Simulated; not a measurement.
# RhBe, PBE: a self-consistent calculation at fixed positions

Program: an electronic-structure code (development build), plane waves with its own PAW datasets. The cell is a known structure type with other elements put in, at an estimated volume. It was generated, and needn't be a real material.

## Input

Lengths are in Å, energies in eV and positions fractional. Keys for the starting density, mixing and convergence are left out.

```yaml
crystal:
  lattice:
    - [2.816197, 0.0, 0.0]
    - [0.0, 2.816197, 0.0]
    - [0.0, 0.0, 2.816197]
  atoms:
    - { symbol: Rh, position: [0.5, 0.5, 0.5] }
    - { symbol: Be, position: [0.0, 0.0, 0.0] }
kpoints:
  mp_grid: { grid: [6, 6, 6], shift: [0.5, 0.5, 0.5] }
magnetization:
  spin_polarized: false
scf:
  occupations: { method: fermi_dirac }
  lower_state_search: "off"
hamiltonian:
  pseudopotentials: { kind: paw }
  xc: pbe
basis:
  ecutwfc: 420
```

## Result

- Free energy: -6496.8534 eV per cell, -3248.4267 eV per atom (its zero depends on the PAW datasets)
- Energy extrapolated to zero smearing: -6496.8349 eV per cell
- Valence electrons: 19
- k-points at the start of the run: 10
- Spin: not polarised

Electrons near each atom are the smooth valence density's integral over a sphere (radii in Å: Rh 1.40, Be 1.31). The spheres may overlap, only waves up to 11 Å⁻¹ are summed, and the values aren't ionic charges.

| Atom | Electrons |
|---|---|
| Rh 1 | 16.44 |
| Be 2 | 2.28 |

Long-wave Fourier components of the smooth valence density, as its integral over the cell times exp(-iG·r), in electrons:

| h k l | d, Å | Re | Im |
|---|---|---|---|
| 0 0 1 | 2.816 | -9.62 | 0.00 |
| 0 1 0 | 2.816 | -9.62 | 0.00 |
| 1 0 0 | 2.816 | -9.62 | 0.00 |
| 0 1 1 | 1.991 | 6.63 | 0.00 |
| 0 1 -1 | 1.991 | 6.63 | 0.00 |
| 1 0 1 | 1.991 | 6.63 | 0.00 |
| 1 0 -1 | 1.991 | 6.63 | 0.00 |
| 1 1 0 | 1.991 | 6.63 | 0.00 |
| 1 -1 0 | 1.991 | 6.63 | 0.00 |
| 1 1 1 | 1.626 | -4.65 | 0.00 |
| 1 1 -1 | 1.626 | -4.65 | 0.00 |
| 1 -1 1 | 1.626 | -4.65 | 0.00 |
| 1 -1 -1 | 1.626 | -4.65 | 0.00 |
| 0 0 2 | 1.408 | 3.10 | 0.00 |

This state isn't known to be the ground state.
